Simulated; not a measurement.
# LaO6N3, r2SCAN: a self-consistent calculation at fixed positions

Program: an electronic-structure code (development build), plane waves with its own PAW datasets. The cell is strained, with displaced atoms. It was generated, and needn't be a real material.

## Input

Lengths are in Å, energies in eV and positions fractional. Keys for the starting density, mixing and convergence are left out.

```yaml
crystal:
  lattice:
    - [5.051347, 2.932247, 1.334306]
    - [-5.147293, 3.077832, 1.380579]
    - [0.078107, -6.020664, 1.38122]
  atoms:
    - { symbol: La, position: [0.273318, 0.27169, 0.280514] }
    - { symbol: O, position: [0.560654, 0.152895, 0.155106] }
    - { symbol: O, position: [0.166213, 0.563753, 0.157313] }
    - { symbol: O, position: [0.154473, 0.145906, 0.557718] }
    - { symbol: O, position: [0.619037, 0.865139, 0.867068] }
    - { symbol: O, position: [0.852618, 0.600649, 0.851521] }
    - { symbol: O, position: [0.888843, 0.877442, 0.617939] }
    - { symbol: "N", position: [0.411325, 0.871283, 0.876432] }
    - { symbol: "N", position: [0.895985, 0.435644, 0.902469] }
    - { symbol: "N", position: [0.893174, 0.895501, 0.435892] }
kpoints:
  mp_grid: { grid: [5, 5, 5], shift: [0.0, 0.0, 0.5] }
magnetization:
  spin_polarized: false
scf:
  occupations: { method: fermi_dirac, width: 0.0782 }
  lower_state_search: "off"
hamiltonian:
  pseudopotentials: { kind: paw }
  xc: r2scan
basis:
  ecutwfc: 500
```

## Result

- Free energy: -10824.1418 eV per cell, -1082.4142 eV per atom (its zero depends on the PAW datasets)
- Energy extrapolated to zero smearing: -10824.1418 eV per cell
- Valence electrons: 62
- k-points at the start of the run: 63
- Spin: not polarised

Electrons near each atom are the smooth valence density's integral over a sphere (radii in Å: La 1.40, O 0.95, N 1.02). The spheres may overlap, only waves up to 11 Å⁻¹ are summed, and the values aren't ionic charges.

| Atom | Electrons |
|---|---|
| La 1 | 8.17 |
| O 2 | 6.02 |
| O 3 | 6.10 |
| O 4 | 6.18 |
| O 5 | 5.98 |
| O 6 | 5.99 |
| O 7 | 6.18 |
| N 8 | 5.91 |
| N 9 | 6.11 |
| N 10 | 6.56 |

Long-wave Fourier components of the smooth valence density, as its integral over the cell times exp(-iG·r), in electrons:

| h k l | d, Å | Re | Im |
|---|---|---|---|
| 0 1 -1 | 5.246 | 4.74 | 0.37 |
| 1 0 -1 | 5.118 | 4.58 | 0.07 |
| 1 -1 0 | 5.098 | 5.42 | -0.41 |
| 0 0 1 | 3.737 | 4.51 | 2.43 |
| 0 1 0 | 3.734 | 5.28 | 2.03 |
| 1 0 0 | 3.696 | 5.46 | 1.28 |
| 1 1 -1 | 3.024 | -19.5 | 0.03 |
| 1 -1 1 | 3.019 | -18.4 | 1.92 |
| 1 -1 -1 | 3.009 | -19.8 | -0.44 |
| 1 1 -2 | 3.008 | -9.42 | 3.61 |
| 1 -2 1 | 2.995 | -9.56 | 2.68 |
| 2 -1 -1 | 2.924 | -9.71 | -1.71 |
| 0 1 -2 | 2.634 | 11.5 | 3.75 |
| 0 2 -1 | 2.631 | 11.1 | -4.29 |

This state isn't known to be the ground state.
